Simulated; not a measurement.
# Al2Ru2, r2SCAN with spin-orbit coupling: a self-consistent calculation at fixed positions

Program: an electronic-structure code (development build), plane waves with its own PAW datasets. The cell is a known structure type with other elements put in, at an estimated volume. It was generated, and needn't be a real material.

## Input

Lengths are in Å, energies in eV and positions fractional. Keys for the starting density, mixing and convergence are left out.

```yaml
crystal:
  lattice:
    - [3.02499, 3.02499, 0.0]
    - [3.02499, -3.02499, 0.0]
    - [0.0, 0.0, 3.02499]
  atoms:
    - { symbol: Al, position: [0.0, 0.0, 0.0] }
    - { symbol: Al, position: [0.5, 0.5, 0.0] }
    - { symbol: Ru, position: [0.0, 0.5, 0.5], spin: 2, spin_axis: [0.25986, -0.82397, 0.50354] }
    - { symbol: Ru, position: [0.5, 0.0, 0.5], spin: 2, spin_axis: [0.25986, -0.82397, 0.50354] }
kpoints:
  mp_grid: { grid: [4, 4, 6], shift: [0.5, 0.5, 0.0] }
magnetization:
  noncollinear: true
  spin_orbit: true
scf:
  occupations: { method: fermi_dirac, width: 0.017 }
hamiltonian:
  pseudopotentials: { kind: paw_fr }
  xc: r2scan
basis:
  ecutwfc: 500
```

## Result

- Free energy: -12851.6723 eV per cell, -3212.9181 eV per atom (its zero depends on the PAW datasets)
- Energy extrapolated to zero smearing: -12851.6717 eV per cell
- Valence electrons: 38
- k-points at the start of the run: 48
- Spin: spinor wavefunctions
- Total spin moment of the cell: about (0.2, -0.7, 0.4) μB

Electrons near each atom are the smooth valence density's integral over a sphere (radii in Å: Al 1.40, Ru 1.40). The spheres may overlap, only waves up to 11 Å⁻¹ are summed, and the values aren't ionic charges. The spin moments are the program's own, under a smooth weight round each atom that overlaps its neighbours', so an atom can show some of a neighbour's spin and they needn't add up to the total.

| Atom | Electrons | Spin moment (x, y, z), μB |
|---|---|---|
| Al 1 | 2.54 | 0.00, -0.01, 0.01 |
| Al 2 | 2.54 | 0.00, -0.01, 0.01 |
| Ru 3 | 15.32 | 0.09, -0.28, 0.17 |
| Ru 4 | 15.32 | 0.09, -0.28, 0.17 |

Long-wave Fourier components of the smooth valence density, as its integral over the cell times exp(-iG·r), in electrons:

| h k l | d, Å | Re | Im |
|---|---|---|---|
| 1 1 0 | 3.025 | -18.5 | 0.00 |
| 1 -1 0 | 3.025 | -18.5 | 0.00 |
| 0 0 1 | 3.025 | -18.4 | 0.00 |
| 0 2 0 | 2.139 | 12.6 | 0.00 |
| 1 1 1 | 2.139 | 12.6 | 0.00 |
| 1 1 -1 | 2.139 | 12.6 | 0.00 |
| 1 -1 1 | 2.139 | 12.6 | 0.00 |
| 1 -1 -1 | 2.139 | 12.6 | 0.00 |
| 2 0 0 | 2.139 | 12.6 | 0.00 |
| 0 2 1 | 1.746 | -9.32 | 0.00 |
| 0 2 -1 | 1.746 | -9.32 | 0.00 |
| 2 0 1 | 1.746 | -9.32 | 0.00 |
| 2 0 -1 | 1.746 | -9.32 | 0.00 |
| 2 2 0 | 1.512 | 6.03 | 0.00 |

This state isn't known to be the ground state.
